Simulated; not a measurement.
# Se8Al4Li4, a composed functional: a self-consistent calculation at fixed positions

Program: an electronic-structure code (development build), plane waves with its own PAW datasets. The cell is strained, with displaced atoms. It was generated, and needn't be a real material.

## Input

Lengths are in Å, energies in eV and positions fractional. Keys for the starting density, mixing and convergence are left out.

```yaml
crystal:
  lattice:
    - [6.667647, -0.075695, -0.225466]
    - [-0.091704, 8.430769, -0.25467]
    - [-0.215578, -0.200993, 6.540355]
  atoms:
    - { symbol: Se, position: [0.040834, 0.095074, 0.639507] }
    - { symbol: Se, position: [0.930547, 0.883487, 0.115394] }
    - { symbol: Se, position: [0.368046, 0.635933, 0.139293] }
    - { symbol: Se, position: [0.538429, 0.380091, 0.670934] }
    - { symbol: Se, position: [0.436784, 0.154468, 0.126774] }
    - { symbol: Se, position: [0.597861, 0.876632, 0.589481] }
    - { symbol: Se, position: [0.087823, 0.652943, 0.622602] }
    - { symbol: Se, position: [0.91294, 0.366977, 0.094408] }
    - { symbol: Al, position: [0.063594, 0.170033, 0.012537] }
    - { symbol: Al, position: [0.916623, 0.899621, 0.531197] }
    - { symbol: Al, position: [0.444292, 0.6091, 0.514429] }
    - { symbol: Al, position: [0.559521, 0.373544, 0.977741] }
    - { symbol: Li, position: [0.057725, 0.62505, 0.052972] }
    - { symbol: Li, position: [0.923211, 0.383473, 0.485223] }
    - { symbol: Li, position: [0.412197, 0.116487, 0.52167] }
    - { symbol: Li, position: [0.586756, 0.872894, 0.024807] }
kpoints:
  mp_grid: { grid: [3, 2, 3], shift: [0.0, 0.5, 0.5] }
magnetization:
  spin_polarized: false
scf:
  occupations: { method: fermi_dirac }
  lower_state_search: "off"
hamiltonian:
  pseudopotentials: { kind: paw }
  xc: { exchange: rpbe, correlation: lyp }
basis:
  ecutwfc: 420
```

## Result

- Free energy: -46798.7069 eV per cell, -2924.9192 eV per atom (its zero depends on the PAW datasets)
- Energy extrapolated to zero smearing: -46798.7069 eV per cell
- Valence electrons: 152
- k-points at the start of the run: 9
- Spin: not polarised

Electrons near each atom are the smooth valence density's integral over a sphere (radii in Å: Se 1.40, Al 1.40, Li 1.40). The spheres may overlap, only waves up to 11 Å⁻¹ are summed, and the values aren't ionic charges.

| Atom | Electrons |
|---|---|
| Se 1 | 15.48 |
| Se 2 | 15.09 |
| Se 3 | 15.13 |
| Se 4 | 15.46 |
| Se 5 | 15.17 |
| Se 6 | 15.29 |
| Se 7 | 15.14 |
| Se 8 | 15.44 |
| Al 9 | 2.46 |
| Al 10 | 3.07 |
| Al 11 | 2.12 |
| Al 12 | 2.67 |
| Li 13 | 3.26 |
| Li 14 | 2.57 |
| Li 15 | 2.77 |
| Li 16 | 2.76 |

Long-wave Fourier components of the smooth valence density, as the integral over the cell of the density times exp(-iG·r), in electrons:

| h k l | d, Å | Re | Im |
|---|---|---|---|
| 0 1 0 | 8.417 | 2.99 | 1.54 |
| 1 0 0 | 6.655 | 3.10 | -1.64 |
| 0 0 1 | 6.520 | 3.46 | 2.05 |
| 0 1 -1 | 5.317 | -8.16 | -8.05 |
| 1 -1 0 | 5.286 | -0.26 | 1.73 |
| 1 1 0 | 5.157 | 9.19 | 14.4 |
| 0 1 1 | 5.006 | -3.72 | -7.65 |
| 1 0 -1 | 4.824 | 6.41 | -1.53 |
| 1 0 1 | 4.507 | 0.04 | 0.55 |
| 1 1 -1 | 4.236 | 2.99 | -5.31 |
| 0 2 0 | 4.208 | -4.66 | 2.76 |
| 1 -1 -1 | 4.136 | -8.44 | -12.3 |
| 1 -1 1 | 4.077 | -0.41 | 5.30 |
| 1 1 1 | 3.878 | 2.31 | 6.03 |

This state isn't known to be the ground state.
